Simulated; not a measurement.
# Tl2I6NaMo, PBE: a self-consistent calculation at fixed positions

Program: an electronic-structure code (development build), plane waves with its own PAW datasets. The cell is disordered. It was generated, and needn't be a real material.

## Input

Lengths are in Å, energies in eV and positions fractional. Keys for the starting density, mixing and convergence are left out.

```yaml
crystal:
  lattice:
    - [6.449513, -0.419183, 0.960705]
    - [-0.076407, 7.300541, 0.772411]
    - [0.215395, 0.33643, 8.147882]
  atoms:
    - { symbol: Tl, position: [0.962454, 0.603299, 0.59916] }
    - { symbol: Tl, position: [0.262336, 0.335016, 0.202656] }
    - { symbol: I, position: [0.280039, 0.864591, 0.270081] }
    - { symbol: I, position: [0.974045, 0.105323, 0.610127] }
    - { symbol: I, position: [0.467099, 0.64994, 0.584693] }
    - { symbol: I, position: [0.713213, 0.31019, 0.938152] }
    - { symbol: I, position: [0.728472, 0.417175, 0.318359] }
    - { symbol: I, position: [0.078099, 0.688837, 0.974282] }
    - { symbol: Na, position: [0.791429, 0.965165, 0.263654] }
    - { symbol: Mo, position: [0.60539, 0.831561, 0.906873] }
kpoints:
  mp_grid: { grid: [3, 3, 3], shift: [0.0, 0.0, 0.0] }
magnetization:
  spin_polarized: false
scf:
  occupations: { method: fermi_dirac }
  lower_state_search: "off"
hamiltonian:
  pseudopotentials: { kind: paw }
  xc: pbe
basis:
  ecutwfc: 420
```

## Result

- Free energy: -74406.0399 eV per cell, -7440.6040 eV per atom (its zero depends on the PAW datasets)
- Energy extrapolated to zero smearing: -74405.8206 eV per cell
- Valence electrons: 151
- k-points at the start of the run: 14
- Spin: not polarised

Electrons near each atom are the smooth valence density's integral over a sphere (radii in Å: Tl 1.40, I 1.40, Na 1.40, Mo 1.40). The spheres may overlap, only waves up to 11 Å⁻¹ are summed, and the values aren't ionic charges.

| Atom | Electrons |
|---|---|
| Tl 1 | 11.19 |
| Tl 2 | 11.15 |
| I 3 | 15.07 |
| I 4 | 15.04 |
| I 5 | 15.04 |
| I 6 | 15.02 |
| I 7 | 15.07 |
| I 8 | 15.03 |
| Na 9 | 8.14 |
| Mo 10 | 12.00 |

Long-wave Fourier components of the smooth valence density, as its integral over the cell times exp(-iG·r), in electrons:

| h k l | d, Å | Re | Im |
|---|---|---|---|
| 0 0 1 | 7.937 | -0.41 | -8.98 |
| 0 1 0 | 7.237 | -12.3 | 16.4 |
| 1 0 0 | 6.415 | 7.59 | 13.8 |
| 0 1 1 | 5.827 | -7.86 | -2.74 |
| 1 0 1 | 5.500 | -17.2 | 9.79 |
| 1 -1 0 | 5.018 | -16.2 | 0.33 |
| 0 1 -1 | 4.970 | 10.0 | 1.94 |
| 1 1 0 | 4.609 | 26.6 | -12.3 |
| 1 0 -1 | 4.599 | 7.62 | -3.61 |
| 1 1 1 | 4.457 | -11.5 | 22.7 |
| 1 -1 1 | 4.304 | -35.5 | -7.61 |
| 1 -1 -1 | 4.182 | -3.15 | -16.0 |
| 0 0 2 | 3.969 | 0.80 | -1.16 |
| 0 1 2 | 3.738 | -12.6 | 10.9 |

This state isn't known to be the ground state.
